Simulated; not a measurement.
# F6Rb2CsIr, PBE +U: a self-consistent calculation at fixed positions

Program: an electronic-structure code (development build), plane waves with its own PAW datasets. The cell is a known structure type with other elements put in, at an estimated volume. It was generated, and needn't be a real material.

## Input

Lengths are in Å, energies in eV and positions fractional. Keys for the starting density, mixing and convergence are left out.

```yaml
crystal:
  lattice:
    - [0.0, 4.501007, 4.501007]
    - [4.501007, 0.0, 4.501007]
    - [4.501007, 4.501007, 0.0]
  atoms:
    - { symbol: F, position: [0.78, 0.22, 0.22] }
    - { symbol: F, position: [0.22, 0.78, 0.22] }
    - { symbol: F, position: [0.22, 0.78, 0.78] }
    - { symbol: F, position: [0.78, 0.22, 0.78] }
    - { symbol: F, position: [0.22, 0.22, 0.78] }
    - { symbol: F, position: [0.78, 0.78, 0.22] }
    - { symbol: Rb, position: [0.25, 0.25, 0.25] }
    - { symbol: Rb, position: [0.75, 0.75, 0.75] }
    - { symbol: Cs, position: [0.5, 0.5, 0.5] }
    - { symbol: Ir, position: [0.0, 0.0, 0.0] }
kpoints:
  mp_grid: { grid: [4, 4, 4], shift: [0.0, 0.0, 0.0] }
magnetization:
  spin_polarized: true
scf:
  occupations: { method: gaussian, width: 0.0121 }
hamiltonian:
  pseudopotentials: { kind: paw }
  xc: pbe
  hubbard:
    projectors: all-electron-ortho-atomic
    sites:
      - { species: Ir, l: d, u_eff: 3.36 }
      - { species: F, l: p, u_eff: 0.0 }
    v: [{ species: [Ir, F], l: [d, p], v: 0.68, r_cut: 2.377 }]
basis:
  ecutwfc: 420
```

## Result

- Free energy: -28994.3580 eV per cell, -2899.4358 eV per atom (its zero depends on the PAW datasets)
- Energy extrapolated to zero smearing: -28994.3580 eV per cell
- Valence electrons: 86
- k-points at the start of the run: 8
- Spin: collinear, with every site's spin moment under 0.01 μB

Electrons near each atom are the smooth valence density's integral over a sphere (radii in Å: F 0.96, Rb 1.40, Cs 1.40, Ir 1.40). The spheres may overlap, only waves up to 11 Å⁻¹ are summed, and the values aren't ionic charges.

| Atom | Electrons |
|---|---|
| F 1 | 6.74 |
| F 2 | 6.74 |
| F 3 | 6.74 |
| F 4 | 6.74 |
| F 5 | 6.74 |
| F 6 | 6.74 |
| Rb 7 | 7.44 |
| Rb 8 | 7.44 |
| Cs 9 | 6.87 |
| Ir 10 | 16.48 |

Long-wave Fourier components of the smooth valence density, as its integral over the cell times exp(-iG·r), in electrons:

| h k l | d, Å | Re | Im |
|---|---|---|---|
| 0 0 1 | 5.197 | 15.1 | 0.00 |
| 0 1 0 | 5.197 | 15.1 | 0.00 |
| 1 0 0 | 5.197 | 15.1 | 0.00 |
| 1 1 1 | 5.197 | 15.1 | 0.00 |
| 0 1 1 | 4.501 | 19.9 | 0.00 |
| 1 0 1 | 4.501 | 19.9 | 0.00 |
| 1 1 0 | 4.501 | 19.9 | 0.00 |
| 1 2 1 | 3.183 | 13.0 | 0.00 |
| 2 1 1 | 3.183 | 13.0 | 0.00 |
| 0 1 -1 | 3.183 | 13.0 | 0.00 |
| 1 0 -1 | 3.183 | 13.0 | 0.00 |
| 1 1 2 | 3.183 | 13.0 | 0.00 |
| 1 -1 0 | 3.183 | 13.0 | 0.00 |
| 0 1 2 | 2.714 | 4.81 | 0.00 |

This state isn't known to be the ground state.
